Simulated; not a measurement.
# Br2F2Mn2Lu6Sb2Fe, r2SCAN: a self-consistent calculation at fixed positions

Program: an electronic-structure code (development build), plane waves with its own PAW datasets. The cell is a stack of two films. It was generated, and needn't be a real material.

## Input

Lengths are in Å, energies in eV and positions fractional. Keys for the starting density, mixing and convergence are left out.

```yaml
crystal:
  lattice:
    - [8.310717, -0.026029, 0.133257]
    - [0.013046, -4.203744, 0.007511]
    - [0.179899, -0.020232, 11.37503]
  atoms:
    - { symbol: Br, position: [0.752925, 0.640684, 0.049791] }
    - { symbol: Br, position: [0.351445, 0.194786, 0.060141] }
    - { symbol: F, position: [0.155676, 0.62667, 0.187936] }
    - { symbol: F, position: [0.766912, 0.128563, 0.253965] }
    - { symbol: Mn, position: [0.372579, 0.148101, 0.3134] }
    - { symbol: Mn, position: [0.514793, 0.734642, 0.143372] }
    - { symbol: Lu, position: [0.289817, 0.073725, 0.863407] }
    - { symbol: Lu, position: [0.370887, 0.031897, 0.540312] }
    - { symbol: Lu, position: [0.932704, 0.137889, 0.659035] }
    - { symbol: Sb, position: [0.214974, 0.596882, 0.697149] }
    - { symbol: Sb, position: [0.738763, 0.626199, 0.486148] }
    - { symbol: Lu, position: [0.957116, 0.529608, 0.881361] }
    - { symbol: Lu, position: [0.63873, 0.508958, 0.713691] }
    - { symbol: Lu, position: [0.122909, 0.656599, 0.439902] }
    - { symbol: Fe, position: [0.740945, 0.110677, 0.880373] }
kpoints:
  mp_grid: { grid: [2, 4, 2], shift: [0.5, 0.5, 0.0] }
magnetization:
  spin_polarized: false
scf:
  occupations: { method: fermi_dirac }
  lower_state_search: "off"
hamiltonian:
  pseudopotentials: { kind: paw }
  xc: r2scan
basis:
  ecutwfc: 500
```

## Result

- Free energy: -120950.6226 eV per cell, -8063.3748 eV per atom (its zero depends on the PAW datasets)
- Energy extrapolated to zero smearing: -120950.3600 eV per cell
- Valence electrons: 254
- k-points at the start of the run: 8
- Spin: not polarised

Electrons near each atom are the smooth valence density's integral over a sphere (radii in Å: Br 1.40, F 0.96, Mn 1.40, Lu 1.40, Sb 1.40, Fe 1.40). The spheres may overlap, only waves up to 11 Å⁻¹ are summed, and the values aren't ionic charges.

| Atom | Electrons |
|---|---|
| Br 1 | 6.25 |
| Br 2 | 6.28 |
| F 3 | 6.61 |
| F 4 | 6.58 |
| Mn 5 | 13.97 |
| Mn 6 | 14.13 |
| Lu 7 | 23.02 |
| Lu 8 | 22.97 |
| Lu 9 | 22.88 |
| Sb 10 | 13.45 |
| Sb 11 | 13.09 |
| Lu 12 | 23.06 |
| Lu 13 | 22.95 |
| Lu 14 | 22.72 |
| Fe 15 | 15.48 |

Long-wave Fourier components of the smooth valence density, as its integral over the cell times exp(-iG·r), in electrons:

| h k l | d, Å | Re | Im |
|---|---|---|---|
| 0 0 1 | 11.371 | -20.3 | 55.9 |
| 1 0 0 | 8.307 | 2.12 | -13.0 |
| 1 0 1 | 6.812 | -19.7 | 39.9 |
| 1 0 -1 | 6.609 | 14.8 | -5.39 |
| 0 0 2 | 5.685 | -7.42 | 12.4 |
| 1 0 2 | 4.763 | 18.1 | 10.9 |
| 1 0 -2 | 4.624 | -7.26 | -35.8 |
| 0 1 0 | 4.204 | -1.94 | 0.41 |
| 2 0 0 | 4.154 | -28.4 | 17.3 |
| 0 1 1 | 3.947 | 20.5 | -16.1 |
| 2 0 1 | 3.942 | -5.84 | -3.75 |
| 0 1 -1 | 3.938 | -25.2 | -4.20 |
| 2 0 -1 | 3.862 | 9.20 | 17.0 |
| 0 0 3 | 3.790 | -29.9 | 11.4 |

This state isn't known to be the ground state.
